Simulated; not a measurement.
# La3Cd2O10, a composed functional: a self-consistent calculation at fixed positions

Program: an electronic-structure code (development build), plane waves with its own PAW datasets. The cell is a known structure type with other elements put in, at an estimated volume. It was generated, and needn't be a real material.

## Input

Lengths are in Å, energies in eV and positions fractional. Keys for the starting density, mixing and convergence are left out.

```yaml
crystal:
  lattice:
    - [4.06341, 4.09012, 0.0]
    - [4.06341, -4.09012, 0.0]
    - [3.110032, 0.0, -6.444894]
  atoms:
    - { symbol: La, position: [0.5, 0.5, 0.0] }
    - { symbol: La, position: [0.24319, 0.75681, 0.5] }
    - { symbol: La, position: [0.75681, 0.24319, 0.5] }
    - { symbol: Cd, position: [0.13397, 0.13397, 0.82162] }
    - { symbol: Cd, position: [0.86603, 0.86603, 0.17838] }
    - { symbol: O, position: [0.86059, 0.86059, 0.8941] }
    - { symbol: O, position: [0.13941, 0.13941, 0.1059] }
    - { symbol: O, position: [0.37728, 0.90258, 0.78779] }
    - { symbol: O, position: [0.09742, 0.62272, 0.21221] }
    - { symbol: O, position: [0.62272, 0.09742, 0.21221] }
    - { symbol: O, position: [0.90258, 0.37728, 0.78779] }
    - { symbol: O, position: [0.40242, 0.40242, 0.71862] }
    - { symbol: O, position: [0.59758, 0.59758, 0.28138] }
    - { symbol: O, position: [0.17857, 0.17857, 0.52311] }
    - { symbol: O, position: [0.82143, 0.82143, 0.47689] }
kpoints:
  mp_grid: { grid: [4, 4, 3], shift: [0.0, 0.0, 0.5] }
magnetization:
  spin_polarized: false
scf:
  occupations: { method: fermi_dirac }
  lower_state_search: "off"
hamiltonian:
  pseudopotentials: { kind: paw }
  xc: { exchange: { slater: 0.75, b88: 0.25 }, correlation: pbe }
basis:
  ecutwfc: 420
```

## Result

- Free energy: -39986.0178 eV per cell, -2665.7345 eV per atom (its zero depends on the PAW datasets)
- Energy extrapolated to zero smearing: -39985.8404 eV per cell
- Valence electrons: 133
- k-points at the start of the run: 17
- Spin: not polarised

Electrons near each atom are the smooth valence density's integral over a sphere (radii in Å: La 1.40, Cd 1.40, O 0.95). The spheres may overlap, only waves up to 11 Å⁻¹ are summed, and the values aren't ionic charges.

| Atom | Electrons |
|---|---|
| La 1 | 8.08 |
| La 2 | 8.09 |
| La 3 | 8.09 |
| Cd 4 | 19.86 |
| Cd 5 | 19.86 |
| O 6 | 5.49 |
| O 7 | 5.49 |
| O 8 | 5.51 |
| O 9 | 5.51 |
| O 10 | 5.51 |
| O 11 | 5.51 |
| O 12 | 5.58 |
| O 13 | 5.58 |
| O 14 | 5.50 |
| O 15 | 5.50 |

Long-wave Fourier components of the smooth valence density, as its integral over the cell times exp(-iG·r), in electrons:

| h k l | d, Å | Re | Im |
|---|---|---|---|
| 0 0 1 | 6.445 | 7.99 | 0.00 |
| 0 1 0 | 5.455 | 19.9 | 0.00 |
| 1 0 0 | 5.455 | 19.9 | 0.00 |
| 0 1 1 | 5.047 | 31.1 | 0.00 |
| 1 0 1 | 5.047 | 31.1 | 0.00 |
| 1 -1 0 | 4.090 | 35.6 | 0.00 |
| 1 1 1 | 4.020 | 28.6 | 0.00 |
| 1 1 0 | 3.660 | 4.40 | 0.00 |
| 0 1 -1 | 3.625 | -17.9 | 0.00 |
| 1 0 -1 | 3.625 | -17.9 | 0.00 |
| 1 -1 1 | 3.453 | 18.9 | 0.00 |
| 1 -1 -1 | 3.453 | 18.9 | 0.00 |
| 0 1 2 | 3.278 | 1.22 | 0.00 |
| 1 0 2 | 3.278 | 1.22 | 0.00 |

This state isn't known to be the ground state.
